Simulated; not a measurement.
# S4Nb2Na, PBE with spin-orbit coupling: a self-consistent calculation at fixed positions

Program: an electronic-structure code (development build), plane waves with its own PAW datasets. The cell is a crystal's, with a point defect. It was generated, and needn't be a real material.

## Input

Lengths are in Å, energies in eV and positions fractional. Keys for the starting density, mixing and convergence are left out.

```yaml
crystal:
  lattice:
    - [1.656036, 2.881386, -0.006319]
    - [-1.671971, 2.890586, -0.001078]
    - [-0.022605, -0.018422, 14.334598]
  atoms:
    - { symbol: S, position: [0.260446, 0.363476, 0.133162] }
    - { symbol: S, position: [0.728751, 0.616498, 0.64854] }
    - { symbol: S, position: [0.30074, 0.327395, 0.355502] }
    - { symbol: S, position: [0.671122, 0.625975, 0.865526] }
    - { symbol: Nb, position: [0.915548, 0.083456, 0.257171], spin: 1, spin_axis: [-0.00158, -0.00129, 1.0] }
    - { symbol: Nb, position: [0.043873, 0.005009, 0.748464], spin: 1, spin_axis: [-0.00158, -0.00129, 1.0] }
    - { symbol: Na, position: [0.991674, 0.003988, 0.996715] }
kpoints:
  mp_grid: { grid: [6, 6, 2], shift: [0.0, 0.5, 0.5] }
magnetization:
  noncollinear: true
  spin_orbit: true
scf:
  occupations: { method: gaussian, width: 0.0604 }
hamiltonian:
  pseudopotentials: { kind: paw_fr }
  xc: pbe
basis:
  ecutwfc: 420
```

## Result

- Free energy: -14208.2906 eV per cell, -2029.7558 eV per atom (its zero depends on the PAW datasets)
- Energy extrapolated to zero smearing: -14208.2854 eV per cell
- Valence electrons: 59
- k-points at the start of the run: 72
- Spin: spinor wavefunctions
- Total spin moment of the cell: about (0.1, -0.1, 0.0) μB

Electrons near each atom are the smooth valence density's integral over a sphere (radii in Å: S 1.32, Nb 1.40, Na 1.40). The spheres may overlap, only waves up to 11 Å⁻¹ are summed, and the values aren't ionic charges. The spin moments are the program's own, under a smooth weight round each atom that overlaps its neighbours', so an atom can show some of a neighbour's spin and they needn't add up to the total.

| Atom | Electrons | Spin moment (x, y, z), μB |
|---|---|---|
| S 1 | 5.43 | 0.00, 0.00, 0.00 |
| S 2 | 5.57 | 0.01, -0.02, 0.00 |
| S 3 | 5.60 | 0.00, 0.01, 0.00 |
| S 4 | 5.52 | 0.01, -0.01, 0.00 |
| Nb 5 | 11.54 | -0.01, 0.01, -0.01 |
| Nb 6 | 11.57 | 0.05, -0.06, 0.00 |
| Na 7 | 8.46 | 0.00, 0.00, 0.00 |

Long-wave Fourier components of the smooth valence density, as its integral over the cell times exp(-iG·r), in electrons:

| h k l | d, Å | Re | Im |
|---|---|---|---|
| 0 0 1 | 14.335 | 8.81 | 0.32 |
| 0 0 2 | 7.167 | -18.3 | 1.19 |
| 0 0 3 | 4.778 | 10.2 | 0.00 |
| 0 0 4 | 3.584 | 10.6 | -0.38 |
| 0 1 0 | 2.890 | 12.3 | -4.25 |
| 1 1 0 | 2.886 | 13.6 | -2.65 |
| 1 0 0 | 2.876 | 15.9 | 1.68 |
| 0 0 5 | 2.867 | 2.58 | 0.77 |
| 0 1 1 | 2.834 | -2.77 | 0.59 |
| 0 1 -1 | 2.832 | 14.2 | -0.05 |
| 1 1 -1 | 2.831 | -1.48 | -0.92 |
| 1 1 1 | 2.828 | 14.1 | 0.75 |
| 1 0 -1 | 2.822 | 8.05 | -0.40 |
| 1 0 1 | 2.818 | 3.90 | 0.39 |

This state isn't known to be the ground state.
